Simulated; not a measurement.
# Ti2Bi4S8Na2, a composed functional +U: a self-consistent calculation at fixed positions

Program: an electronic-structure code (development build), plane waves with its own PAW datasets. The cell is a known structure type with other elements put in, at an estimated volume. It was generated, and needn't be a real material.

## Input

Lengths are in Å, energies in eV and positions fractional. Keys for the starting density, mixing and convergence are left out.

```yaml
crystal:
  lattice:
    - [3.88699303, 0.0, 0.0]
    - [1.94349652, -6.64513357, 0.0]
    - [0.0, 0.0, -13.76223137]
  atoms:
    - { symbol: Ti, position: [0.1484, 0.7032, 0.5202] }
    - { symbol: Ti, position: [0.8516, 0.2968, 0.0202] }
    - { symbol: Bi, position: [0.38567, 0.22866, 0.82351] }
    - { symbol: Bi, position: [0.61433, 0.77134, 0.32351] }
    - { symbol: S, position: [0.2556, 0.4888, 0.368] }
    - { symbol: S, position: [0.7444, 0.5112, 0.868] }
    - { symbol: S, position: [0.2681, 0.4638, 0.637] }
    - { symbol: S, position: [0.7319, 0.5362, 0.137] }
    - { symbol: Bi, position: [0.65449, 0.69102, 0.70689] }
    - { symbol: Bi, position: [0.34551, 0.30898, 0.20689] }
    - { symbol: S, position: [0.0168, 0.9664, 0.7745] }
    - { symbol: S, position: [0.9832, 0.0336, 0.2745] }
    - { symbol: Na, position: [0.1122, 0.7756, 0.9955] }
    - { symbol: Na, position: [0.8878, 0.2244, 0.4955] }
    - { symbol: S, position: [0.4318, 0.1364, 0.0001] }
    - { symbol: S, position: [0.5682, 0.8636, 0.5001] }
kpoints:
  mp_grid: { grid: [5, 3, 2], shift: [0.0, 0.5, 0.5] }
magnetization:
  spin_polarized: false
scf:
  occupations: { method: methfessel_paxton, width: 0.1804 }
  lower_state_search: "off"
hamiltonian:
  pseudopotentials: { kind: paw }
  xc: { exchange: b88, correlation: lyp }
  hubbard:
    projectors: all-electron-ortho-atomic
    sites: [{ species: Ti, l: d, u_eff: 2.08 }]
basis:
  ecutwfc: 420
```

## Result

- Free energy: -64944.8954 eV per cell, -4059.0560 eV per atom (its zero depends on the PAW datasets)
- Energy extrapolated to zero smearing: -64944.8931 eV per cell
- Valence electrons: 150
- k-points at the start of the run: 8
- Spin: not polarised

Electrons near each atom are the smooth valence density's integral over a sphere (radii in Å: Ti 1.40, Bi 1.40, S 1.32, Na 1.40). The spheres may overlap, only waves up to 11 Å⁻¹ are summed, and the values aren't ionic charges.

| Atom | Electrons |
|---|---|
| Ti 1 | 11.38 |
| Ti 2 | 11.38 |
| Bi 3 | 12.85 |
| Bi 4 | 12.85 |
| S 5 | 5.48 |
| S 6 | 5.48 |
| S 7 | 5.53 |
| S 8 | 5.53 |
| Bi 9 | 12.88 |
| Bi 10 | 12.88 |
| S 11 | 5.37 |
| S 12 | 5.37 |
| Na 13 | 8.16 |
| Na 14 | 8.16 |
| S 15 | 5.70 |
| S 16 | 5.70 |

Eigenvalues of the Hubbard occupation matrices (for one spin):

- Ti 1 3d: 0.17 0.25 0.30 0.35 0.44
- Ti 2 3d: 0.17 0.25 0.30 0.35 0.44

Long-wave Fourier components of the smooth valence density, as its integral over the cell times exp(-iG·r), in electrons:

| h k l | d, Å | Re | Im |
|---|---|---|---|
| 0 0 2 | 6.881 | -2.73 | 6.05 |
| 0 1 0 | 6.645 | -12.8 | 0.00 |
| 0 1 1 | 5.984 | -4.16 | -26.0 |
| 0 1 -1 | 5.984 | 4.16 | -26.0 |
| 0 1 2 | 4.780 | 1.71 | 10.4 |
| 0 1 -2 | 4.780 | 1.71 | -10.4 |
| 0 1 3 | 3.775 | 3.32 | 22.8 |
| 0 1 -3 | 3.775 | -3.32 | 22.8 |
| 1 0 0 | 3.731 | -4.66 | 0.00 |
| 1 1 0 | 3.731 | -4.66 | 0.00 |
| 1 0 1 | 3.601 | -1.05 | 0.67 |
| 1 0 -1 | 3.601 | 1.05 | 0.67 |
| 1 1 1 | 3.601 | 1.06 | -0.67 |
| 1 1 -1 | 3.601 | -1.06 | -0.67 |

This state isn't known to be the ground state.
